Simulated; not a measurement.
# YGa3Ti2, PBE: a self-consistent calculation at fixed positions

Program: an electronic-structure code (development build), plane waves with its own PAW datasets. The cell is a crystal's, with a point defect. It was generated, and needn't be a real material.

## Input

Lengths are in Å, energies in eV and positions fractional. Keys for the starting density, mixing and convergence are left out.

```yaml
crystal:
  lattice:
    - [-3.474725, 3.486087, 2.865502]
    - [3.480088, -3.413348, 2.783039]
    - [3.415463, 3.354086, -2.776476]
  atoms:
    - { symbol: "Y", position: [0.026108, 0.037156, 0.988114] }
    - { symbol: Ga, position: [0.340066, 0.395875, 0.647039] }
    - { symbol: Ga, position: [0.637841, 0.715131, 0.339068] }
    - { symbol: Ga, position: [0.674995, 0.257914, 0.982084] }
    - { symbol: Ti, position: [0.715315, 0.254141, 0.496303] }
    - { symbol: Ti, position: [0.169066, 0.689531, 0.480579] }
kpoints:
  mp_grid: { grid: [4, 4, 4], shift: [0.0, 0.0, 0.0] }
magnetization:
  spin_polarized: false
scf:
  occupations: { method: fermi_dirac }
  lower_state_search: "off"
hamiltonian:
  pseudopotentials: { kind: paw }
  xc: pbe
basis:
  ecutwfc: 420
```

## Result

- Free energy: -20197.8543 eV per cell, -3366.3090 eV per atom (its zero depends on the PAW datasets)
- Energy extrapolated to zero smearing: -20197.7334 eV per cell
- Valence electrons: 74
- k-points at the start of the run: 36
- Spin: not polarised

Electrons near each atom are the smooth valence density's integral over a sphere (radii in Å: Y 1.40, Ga 1.40, Ti 1.40). The spheres may overlap, only waves up to 11 Å⁻¹ are summed, and the values aren't ionic charges.

| Atom | Electrons |
|---|---|
| Y 1 | 8.81 |
| Ga 2 | 11.98 |
| Ga 3 | 11.91 |
| Ga 4 | 12.08 |
| Ti 5 | 10.75 |
| Ti 6 | 10.78 |

Long-wave Fourier components of the smooth valence density, as its integral over the cell times exp(-iG·r), in electrons:

| h k l | d, Å | Re | Im |
|---|---|---|---|
| 1 -1 0 | 4.898 | -0.59 | 0.52 |
| 0 0 1 | 4.814 | -12.9 | -0.10 |
| 1 0 0 | 4.411 | -7.82 | 8.48 |
| 0 1 0 | 4.374 | -7.95 | -9.17 |
| 1 0 -1 | 4.364 | -5.34 | 7.63 |
| 0 1 -1 | 4.300 | 0.37 | -9.30 |
| 1 -1 -1 | 3.447 | 1.57 | -6.53 |
| 1 -1 1 | 3.419 | 4.60 | -5.22 |
| 1 1 -1 | 2.824 | 17.3 | -10.9 |
| 2 -1 0 | 2.733 | 1.06 | -11.0 |
| 2 -1 -1 | 2.729 | 7.57 | -7.94 |
| 1 -2 0 | 2.706 | 6.62 | -11.5 |
| 1 0 1 | 2.705 | 14.4 | 7.46 |
| 0 1 1 | 2.704 | 24.5 | -13.5 |

This state isn't known to be the ground state.
